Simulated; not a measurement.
# Mg4C6B, PBEsol: a self-consistent calculation at fixed positions

Program: an electronic-structure code (development build), plane waves with its own PAW datasets. The cell is a crystal's, with a point defect. It was generated, and needn't be a real material.

## Input

Lengths are in Å, energies in eV and positions fractional. Keys for the starting density, mixing and convergence are left out.

```yaml
crystal:
  lattice:
    - [4.999104, 4.840036, -0.017424]
    - [2.524547, -2.445709, -0.008094]
    - [-1.259303, 0.007161, -5.021564]
  atoms:
    - { symbol: Mg, position: [0.404855, 0.842798, 0.198675] }
    - { symbol: Mg, position: [0.880768, 0.780485, 0.178233] }
    - { symbol: Mg, position: [0.088768, 0.193787, 0.788829] }
    - { symbol: Mg, position: [0.578001, 0.177041, 0.796009] }
    - { symbol: C, position: [0.14247, 0.327619, 0.248157] }
    - { symbol: C, position: [0.653984, 0.272799, 0.25092] }
    - { symbol: C, position: [0.345195, 0.729951, 0.698825] }
    - { symbol: C, position: [0.813091, 0.657134, 0.738967] }
    - { symbol: C, position: [0.242479, 0.493822, 0.519222] }
    - { symbol: C, position: [0.755544, 0.476887, 0.500774] }
    - { symbol: B, position: [0.945815, 0.354635, 0.460964] }
kpoints:
  mp_grid: { grid: [3, 5, 4], shift: [0.0, 0.5, 0.0] }
magnetization:
  spin_polarized: false
scf:
  occupations: { method: cold, width: 0.1761 }
  lower_state_search: "off"
hamiltonian:
  pseudopotentials: { kind: paw }
  xc: pbesol
basis:
  ecutwfc: 420
```

## Result

- Free energy: -9271.9078 eV per cell, -842.9007 eV per atom (its zero depends on the PAW datasets)
- Energy extrapolated to zero smearing: -9271.9068 eV per cell
- Valence electrons: 67
- k-points at the start of the run: 31
- Spin: not polarised

Electrons near each atom are the smooth valence density's integral over a sphere (radii in Å: Mg 1.40, C 1.06, B 1.15). The spheres may overlap, only waves up to 11 Å⁻¹ are summed, and the values aren't ionic charges.

| Atom | Electrons |
|---|---|
| Mg 1 | 8.96 |
| Mg 2 | 9.34 |
| Mg 3 | 9.34 |
| Mg 4 | 9.10 |
| C 5 | 3.91 |
| C 6 | 3.96 |
| C 7 | 4.28 |
| C 8 | 4.25 |
| C 9 | 4.52 |
| C 10 | 4.97 |
| B 11 | 3.58 |

Long-wave Fourier components of the smooth valence density, as its integral over the cell times exp(-iG·r), in electrons:

| h k l | d, Å | Re | Im |
|---|---|---|---|
| 1 0 0 | 6.855 | 1.16 | 1.96 |
| 0 0 1 | 5.026 | 1.03 | 0.34 |
| 1 0 -1 | 4.424 | -3.08 | 1.17 |
| 1 0 1 | 3.762 | -0.13 | 0.72 |
| 0 1 0 | 3.462 | 1.93 | -2.07 |
| 2 0 0 | 3.428 | 2.49 | 1.77 |
| 0 1 -1 | 3.109 | -6.54 | 1.96 |
| 1 1 0 | 3.093 | -5.69 | -3.34 |
| 1 -1 0 | 3.087 | -3.92 | -0.25 |
| 2 0 -1 | 3.084 | -9.48 | -1.95 |
| 1 1 -1 | 2.952 | -2.50 | 0.46 |
| 1 -1 1 | 2.725 | 1.09 | -0.51 |
| 0 1 1 | 2.648 | 23.1 | 2.04 |
| 2 0 1 | 2.633 | 22.0 | 2.61 |

This state isn't known to be the ground state.
